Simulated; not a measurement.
# PtHoC2, r2SCAN: a self-consistent calculation at fixed positions

Program: an electronic-structure code (development build), plane waves with its own PAW datasets. The cell is a known structure type with other elements put in, then strained and with its atoms displaced. It was generated, and needn't be a real material.

## Input

Lengths are in Å, energies in eV and positions fractional. Keys for the starting density, mixing and convergence are left out.

```yaml
crystal:
  lattice:
    - [-3.775881, 0.016627, -0.034213]
    - [0.039709, -2.337981, 3.059002]
    - [0.018579, 2.440687, 3.135614]
  atoms:
    - { symbol: Pt, position: [0.491826, 0.609108, 0.606805] }
    - { symbol: Ho, position: [0.001554, 0.997958, 0.995551] }
    - { symbol: C, position: [0.501776, 0.142996, 0.450422] }
    - { symbol: C, position: [0.484269, 0.455201, 0.146962] }
kpoints:
  mp_grid: { grid: [5, 5, 5], shift: [0.5, 0.0, 0.0] }
magnetization:
  spin_polarized: false
scf:
  occupations: { method: gaussian, width: 0.0635 }
  lower_state_search: standard
hamiltonian:
  pseudopotentials: { kind: paw }
  xc: r2scan
basis:
  ecutwfc: 500
```

## Result

- Free energy: -24368.8873 eV per cell, -6092.2218 eV per atom (its zero depends on the PAW datasets)
- Energy extrapolated to zero smearing: -24368.8603 eV per cell
- Valence electrons: 47
- k-points at the start of the run: 63
- Spin: not polarised

Electrons near each atom are the smooth valence density's integral over a sphere (radii in Å: Pt 1.40, Ho 1.40, C 1.06). The spheres may overlap, only waves up to 11 Å⁻¹ are summed, and the values aren't ionic charges.

| Atom | Electrons |
|---|---|
| Pt 1 | 17.64 |
| Ho 2 | 18.92 |
| C 3 | 4.18 |
| C 4 | 4.12 |

Long-wave Fourier components of the smooth valence density, as its integral over the cell times exp(-iG·r), in electrons:

| h k l | d, Å | Re | Im |
|---|---|---|---|
| 0 0 1 | 3.843 | 4.40 | 5.44 |
| 1 0 0 | 3.775 | -3.02 | -1.08 |
| 0 1 0 | 3.723 | 4.52 | 5.38 |
| 0 1 1 | 3.096 | 12.2 | -7.63 |
| 1 0 -1 | 2.699 | 20.7 | 3.54 |
| 1 0 1 | 2.688 | 20.9 | -3.31 |
| 1 -1 0 | 2.676 | 20.3 | 4.25 |
| 1 1 0 | 2.627 | 20.5 | -3.26 |
| 1 -1 -1 | 2.416 | 12.8 | -6.83 |
| 0 1 -1 | 2.388 | 18.5 | -0.30 |
| 1 1 1 | 2.372 | 11.9 | 6.52 |
| 1 -1 1 | 2.027 | 4.15 | -0.32 |
| 1 1 -1 | 2.010 | 3.86 | -0.43 |
| 0 0 2 | 1.922 | 10.8 | -5.72 |

This state isn't known to be the ground state.
